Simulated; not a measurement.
# Ba2PbCl6, PBE: a self-consistent calculation at fixed positions

Program: an electronic-structure code (development build), plane waves with its own PAW datasets. The cell is a known structure type with other elements put in, at an estimated volume. It was generated, and needn't be a real material.

## Input

Lengths are in Å, energies in eV and positions fractional. Keys for the starting density, mixing and convergence are left out.

```yaml
crystal:
  lattice:
    - [0.0, 5.159492, 5.159492]
    - [5.159492, 0.0, 5.159492]
    - [5.159492, 5.159492, 0.0]
  atoms:
    - { symbol: Ba, position: [0.25, 0.25, 0.25] }
    - { symbol: Ba, position: [0.75, 0.75, 0.75] }
    - { symbol: Pb, position: [0.0, 0.0, 0.0] }
    - { symbol: Cl, position: [0.76, 0.24, 0.24] }
    - { symbol: Cl, position: [0.24, 0.76, 0.24] }
    - { symbol: Cl, position: [0.24, 0.76, 0.76] }
    - { symbol: Cl, position: [0.76, 0.24, 0.76] }
    - { symbol: Cl, position: [0.24, 0.24, 0.76] }
    - { symbol: Cl, position: [0.76, 0.76, 0.24] }
kpoints:
  mp_grid: { grid: [3, 3, 3], shift: [0.0, 0.0, 0.0] }
magnetization:
  spin_polarized: false
scf:
  occupations: { method: gaussian, width: 0.0537 }
  lower_state_search: "off"
hamiltonian:
  pseudopotentials: { kind: paw }
  xc: pbe
basis:
  ecutwfc: 420
```

## Result

- Free energy: -30296.0322 eV per cell, -3366.2258 eV per atom (its zero depends on the PAW datasets)
- Energy extrapolated to zero smearing: -30296.0322 eV per cell
- Valence electrons: 76
- k-points at the start of the run: 4
- Spin: not polarised

Electrons near each atom are the smooth valence density's integral over a sphere (radii in Å: Ba 1.40, Pb 1.40, Cl 1.28). The spheres may overlap, only waves up to 11 Å⁻¹ are summed, and the values aren't ionic charges.

| Atom | Electrons |
|---|---|
| Ba 1 | 7.22 |
| Ba 2 | 7.22 |
| Pb 3 | 12.44 |
| Cl 4 | 6.28 |
| Cl 5 | 6.28 |
| Cl 6 | 6.28 |
| Cl 7 | 6.28 |
| Cl 8 | 6.28 |
| Cl 9 | 6.28 |

Long-wave Fourier components of the smooth valence density, as its integral over the cell times exp(-iG·r), in electrons:

| h k l | d, Å | Re | Im |
|---|---|---|---|
| 0 0 1 | 5.958 | 13.7 | 0.00 |
| 0 1 0 | 5.958 | 13.7 | 0.00 |
| 1 0 0 | 5.958 | 13.7 | 0.00 |
| 1 1 1 | 5.958 | 13.7 | 0.00 |
| 0 1 1 | 5.160 | 9.77 | 0.00 |
| 1 0 1 | 5.160 | 9.77 | 0.00 |
| 1 1 0 | 5.160 | 9.77 | 0.00 |
| 0 1 -1 | 3.648 | 9.28 | 0.00 |
| 1 0 -1 | 3.648 | 9.28 | 0.00 |
| 1 1 2 | 3.648 | 9.28 | 0.00 |
| 1 2 1 | 3.648 | 9.28 | 0.00 |
| 1 -1 0 | 3.648 | 9.28 | 0.00 |
| 2 1 1 | 3.648 | 9.28 | 0.00 |
| 0 1 2 | 3.111 | 7.30 | 0.00 |

This state isn't known to be the ground state.
